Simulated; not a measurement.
# H8Cl2N4Zn, r2SCAN: a self-consistent calculation at fixed positions

Program: an electronic-structure code (development build), plane waves with its own PAW datasets. The cell is strained, with displaced atoms. It was generated, and needn't be a real material.

## Input

Lengths are in Å, energies in eV and positions fractional. Keys for the starting density, mixing and convergence are left out.

```yaml
crystal:
  lattice:
    - [4.782102, 4.111383, -0.082236]
    - [4.5489, -3.846675, 0.005874]
    - [1.181524, 0.076828, -4.00175]
  atoms:
    - { symbol: H, position: [0.328929, 0.995308, 0.45842] }
    - { symbol: H, position: [0.002189, 0.675106, 0.532961] }
    - { symbol: H, position: [0.676067, 0.999538, 0.540602] }
    - { symbol: H, position: [0.992713, 0.323239, 0.467768] }
    - { symbol: Cl, position: [0.289205, 0.286746, 0.995802] }
    - { symbol: Cl, position: [0.698726, 0.711973, 0.006879] }
    - { symbol: "N", position: [0.240604, 0.854727, 0.616981] }
    - { symbol: "N", position: [0.147653, 0.75978, 0.377959] }
    - { symbol: "N", position: [0.758014, 0.144137, 0.38526] }
    - { symbol: "N", position: [0.852766, 0.240219, 0.618604] }
    - { symbol: H, position: [0.388231, 0.740708, 0.656867] }
    - { symbol: H, position: [0.26284, 0.619699, 0.329347] }
    - { symbol: H, position: [0.615804, 0.268009, 0.32789] }
    - { symbol: H, position: [0.73606, 0.38354, 0.667118] }
    - { symbol: Zn, position: [0.000916, 0.003785, 0.982168] }
kpoints:
  mp_grid: { grid: [3, 3, 5], shift: [0.0, 0.0, 0.0] }
magnetization:
  spin_polarized: false
scf:
  occupations: { method: cold, width: 0.0112 }
  lower_state_search: "off"
hamiltonian:
  pseudopotentials: { kind: paw }
  xc: r2scan
basis:
  ecutwfc: 500
```

## Result

- Free energy: -7164.9310 eV per cell, -477.6621 eV per atom (its zero depends on the PAW datasets)
- Energy extrapolated to zero smearing: -7164.9310 eV per cell
- Valence electrons: 54
- k-points at the start of the run: 23
- Spin: not polarised

Electrons near each atom are the smooth valence density's integral over a sphere (radii in Å: H 0.66, Cl 1.28, N 1.02, Zn 1.40). The spheres may overlap, only waves up to 11 Å⁻¹ are summed, and the values aren't ionic charges.

| Atom | Electrons |
|---|---|
| H 1 | 0.84 |
| H 2 | 0.80 |
| H 3 | 0.84 |
| H 4 | 0.86 |
| Cl 5 | 6.21 |
| Cl 6 | 6.20 |
| N 7 | 5.30 |
| N 8 | 5.30 |
| N 9 | 5.28 |
| N 10 | 5.34 |
| H 11 | 0.84 |
| H 12 | 0.93 |
| H 13 | 0.81 |
| H 14 | 0.89 |
| Zn 15 | 11.22 |

Long-wave Fourier components of the smooth valence density, as its integral over the cell times exp(-iG·r), in electrons:

| h k l | d, Å | Re | Im |
|---|---|---|---|
| 1 0 0 | 6.083 | 12.8 | -0.16 |
| 0 1 0 | 5.794 | 13.5 | -0.21 |
| 1 1 0 | 4.460 | 15.5 | -0.68 |
| 0 0 1 | 3.991 | 3.66 | 0.91 |
| 1 -1 0 | 3.973 | 4.09 | 0.49 |
| 1 0 1 | 3.723 | 3.42 | 0.82 |
| 0 1 1 | 3.589 | 4.13 | 0.84 |
| 1 1 1 | 3.525 | -0.75 | 0.47 |
| 1 0 -1 | 3.051 | 2.56 | -1.17 |
| 0 1 -1 | 3.050 | 2.28 | -1.17 |
| 2 0 0 | 3.042 | -6.83 | -0.56 |
| 0 2 0 | 2.897 | -6.36 | -0.38 |
| 1 -1 1 | 2.847 | 23.2 | 1.19 |
| 2 1 0 | 2.830 | 14.1 | 0.06 |

This state isn't known to be the ground state.
